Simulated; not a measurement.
# Ho3N4B2, r2SCAN: a self-consistent calculation at fixed positions

Program: an electronic-structure code (development build), plane waves with its own PAW datasets. The cell is a known structure type with other elements put in, then strained and with its atoms displaced. It was generated, and needn't be a real material.

## Input

Lengths are in Å, energies in eV and positions fractional. Keys for the starting density, mixing and convergence are left out.

```yaml
crystal:
  lattice:
    - [0.031427, 5.949459, 0.001122]
    - [3.364496, 0.01774, -0.014338]
    - [1.719503, 2.982648, -5.056813]
  atoms:
    - { symbol: Ho, position: [0.292381, 0.793343, 0.414825] }
    - { symbol: Ho, position: [0.701899, 0.191754, 0.598822] }
    - { symbol: "N", position: [0.630067, 0.377805, 0.238904] }
    - { symbol: "N", position: [0.126779, 0.390859, 0.240871] }
    - { symbol: "N", position: [0.352546, 0.62408, 0.778556] }
    - { symbol: "N", position: [0.870665, 0.617107, 0.750852] }
    - { symbol: Ho, position: [0.011387, 0.007449, 0.990695] }
    - { symbol: B, position: [0.63894, 0.495981, 0.001847] }
    - { symbol: B, position: [0.367671, 0.485218, 0.995056] }
kpoints:
  mp_grid: { grid: [4, 6, 4], shift: [0.5, 0.5, 0.0] }
magnetization:
  spin_polarized: false
scf:
  occupations: { method: fermi_dirac }
  lower_state_search: standard
hamiltonian:
  pseudopotentials: { kind: paw }
  xc: r2scan
basis:
  ecutwfc: 500
```

## Result

- Free energy: -35848.6874 eV per cell, -3983.1875 eV per atom (its zero depends on the PAW datasets)
- Energy extrapolated to zero smearing: -35848.2080 eV per cell
- Valence electrons: 89
- k-points at the start of the run: 48
- Spin: not polarised

Electrons near each atom are the smooth valence density's integral over a sphere (radii in Å: Ho 1.40, N 1.02, B 1.15). The spheres may overlap, only waves up to 11 Å⁻¹ are summed, and the values aren't ionic charges.

| Atom | Electrons |
|---|---|
| Ho 1 | 19.16 |
| Ho 2 | 19.15 |
| N 3 | 5.21 |
| N 4 | 5.15 |
| N 5 | 5.31 |
| N 6 | 5.21 |
| Ho 7 | 19.03 |
| B 8 | 4.69 |
| B 9 | 4.83 |

Long-wave Fourier components of the smooth valence density, as its integral over the cell times exp(-iG·r), in electrons:

| h k l | d, Å | Re | Im |
|---|---|---|---|
| 1 0 0 | 5.127 | 5.12 | -1.64 |
| 1 0 1 | 5.125 | 4.27 | -0.17 |
| 0 0 1 | 5.050 | -6.01 | 2.26 |
| 0 1 1 | 3.200 | 7.53 | 0.32 |
| 0 1 0 | 3.184 | 9.02 | -0.26 |
| 2 0 1 | 2.975 | 26.1 | -2.00 |
| 1 1 1 | 2.942 | -11.2 | -1.29 |
| 1 0 -1 | 2.931 | 31.0 | -1.16 |
| 1 0 2 | 2.929 | 32.6 | -1.40 |
| 1 -1 0 | 2.915 | -12.4 | 0.22 |
| 2 0 0 | 2.563 | -9.55 | -2.53 |
| 2 0 2 | 2.562 | -8.62 | 0.68 |
| 1 1 2 | 2.550 | 33.8 | 0.22 |
| 1 1 0 | 2.534 | 32.9 | 0.33 |

This state isn't known to be the ground state.
